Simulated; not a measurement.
# Ba3Ga2Al2, a composed functional: a self-consistent calculation at fixed positions

Program: an electronic-structure code (development build), plane waves with its own PAW datasets. The cell is a known structure type with other elements put in, at an estimated volume. It was generated, and needn't be a real material.

## Input

Lengths are in Å, energies in eV and positions fractional. Keys for the starting density, mixing and convergence are left out.

```yaml
crystal:
  lattice:
    - [0.0, 0.0, 5.185111]
    - [4.290141, 0.0, 0.0]
    - [2.14507, 9.985497, -2.592555]
  atoms:
    - { symbol: Ba, position: [0.0, 0.5, 0.0] }
    - { symbol: Ga, position: [0.3665, 0.6335, 0.733] }
    - { symbol: Ga, position: [0.6335, 0.3665, 0.267] }
    - { symbol: Al, position: [0.4357, 0.0643, 0.8714] }
    - { symbol: Al, position: [0.5643, 0.9357, 0.1286] }
    - { symbol: Ba, position: [0.185, 0.815, 0.37] }
    - { symbol: Ba, position: [0.815, 0.185, 0.63] }
kpoints:
  mp_grid: { grid: [4, 4, 2], shift: [0.0, 0.5, 0.5] }
magnetization:
  spin_polarized: false
scf:
  occupations: { method: fermi_dirac }
  lower_state_search: "off"
hamiltonian:
  pseudopotentials: { kind: paw }
  xc: { exchange: { b88: 0.21, rpw86: 0.79 }, correlation: lyp }
basis:
  ecutwfc: 420
```

## Result

- Free energy: -26696.3573 eV per cell, -3813.7653 eV per atom (its zero depends on the PAW datasets)
- Energy extrapolated to zero smearing: -26696.2489 eV per cell
- Valence electrons: 62
- k-points at the start of the run: 16
- Spin: not polarised

Electrons near each atom are the smooth valence density's integral over a sphere (radii in Å: Ba 1.40, Ga 1.40, Al 1.40). The spheres may overlap, only waves up to 11 Å⁻¹ are summed, and the values aren't ionic charges.

| Atom | Electrons |
|---|---|
| Ba 1 | 7.40 |
| Ga 2 | 12.08 |
| Ga 3 | 12.08 |
| Al 4 | 2.15 |
| Al 5 | 2.15 |
| Ba 6 | 7.38 |
| Ba 7 | 7.38 |

Long-wave Fourier components of the smooth valence density, as its integral over the cell times exp(-iG·r), in electrons:

| h k l | d, Å | Re | Im |
|---|---|---|---|
| 0 0 1 | 9.986 | -2.25 | 0.00 |
| 1 0 0 | 5.019 | -6.89 | 0.00 |
| 1 0 -1 | 5.019 | -6.88 | 0.00 |
| 0 0 2 | 4.993 | -16.7 | 0.00 |
| 0 1 0 | 4.194 | -12.9 | 0.00 |
| 0 1 1 | 4.194 | -12.9 | 0.00 |
| 1 0 1 | 4.091 | 11.7 | 0.00 |
| 1 0 -2 | 4.091 | 11.7 | 0.00 |
| 0 1 2 | 3.606 | 3.89 | 0.00 |
| 0 1 -1 | 3.606 | 3.89 | 0.00 |
| 0 0 3 | 3.329 | 15.5 | 0.00 |
| 1 1 0 | 3.305 | 21.8 | 0.00 |
| 1 -1 -1 | 3.305 | 21.8 | 0.00 |
| 1 0 2 | 3.164 | 20.2 | 0.00 |

This state isn't known to be the ground state.
